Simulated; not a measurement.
# Ag2Sm2, PBE: a self-consistent calculation at fixed positions

Program: an electronic-structure code (development build), plane waves with its own PAW datasets. The cell matches entry 1509544 of the Crystallography Open Database, at 1.012 times its volume per atom.

## Input

Lengths are in Å, energies in eV and positions fractional. Keys for the starting density, mixing and convergence are left out.

```yaml
crystal:
  lattice:
    - [3.68705228, 3.68705228, 0.0]
    - [0.0, 3.68705228, 3.68705228]
    - [3.68705228, 0.0, 3.68705228]
  atoms:
    - { symbol: Ag, position: [0.0, 0.0, 0.0] }
    - { symbol: Ag, position: [0.5, 0.5, 0.5] }
    - { symbol: Sm, position: [0.25, 0.25, 0.25], spin: 5.0 }
    - { symbol: Sm, position: [0.75, 0.75, 0.75], spin: 5.0 }
kpoints:
  mp_grid: { grid: [4, 4, 4], shift: [0.0, 0.0, 0.0] }
magnetization:
  spin_polarized: true
scf:
  occupations: { method: fermi_dirac, width: 0.0644 }
hamiltonian:
  pseudopotentials: { kind: paw }
  xc: pbe
basis:
  ecutwfc: 420
```

## Result

- Free energy: -31671.3209 eV per cell, -7917.8302 eV per atom (its zero depends on the PAW datasets)
- Energy extrapolated to zero smearing: -31671.2114 eV per cell
- Valence electrons: 70
- k-points at the start of the run: 36 (the crystal's symmetry wasn't imposed)
- Spin: collinear
- Total spin moment of the cell: about 11.8 μB

Electrons near each atom are the smooth valence density's integral over a sphere (radii in Å: Ag 1.40, Sm 1.40). The spheres may overlap, only waves up to 11 Å⁻¹ are summed, and the values aren't ionic charges. The spin moments are the program's own, from other spheres that don't overlap.

| Atom | Electrons | Spin moment, μB |
|---|---|---|
| Ag 1 | 18.11 | 0.03 |
| Ag 2 | 18.11 | 0.03 |
| Sm 3 | 13.75 | 5.67 |
| Sm 4 | 13.75 | 5.67 |

Long-wave Fourier components of the smooth valence density, as its integral over the cell times exp(-iG·r), in electrons:

| h k l | d, Å | Re | Im |
|---|---|---|---|
| 1 1 0 | 3.687 | 8.06 | 0.00 |
| 0 1 1 | 3.687 | 8.06 | 0.00 |
| 1 0 1 | 3.687 | 8.06 | 0.00 |
| 1 2 1 | 2.607 | 37.6 | 0.00 |
| 0 1 -1 | 2.607 | 37.6 | 0.00 |
| 1 0 -1 | 2.607 | 37.6 | 0.00 |
| 1 -1 0 | 2.607 | 37.6 | 0.00 |
| 2 1 1 | 2.607 | 37.6 | 0.00 |
| 1 1 2 | 2.607 | 37.6 | 0.00 |
| 0 2 0 | 2.129 | 6.30 | 0.00 |
| 2 0 0 | 2.129 | 6.30 | 0.00 |
| 0 0 2 | 2.129 | 6.30 | 0.00 |
| 2 2 2 | 2.129 | 6.30 | 0.00 |
| 2 2 0 | 1.843 | 23.6 | 0.00 |

This state isn't known to be the ground state. An open f shell has many self-consistent states, and a run often ends in a higher one.
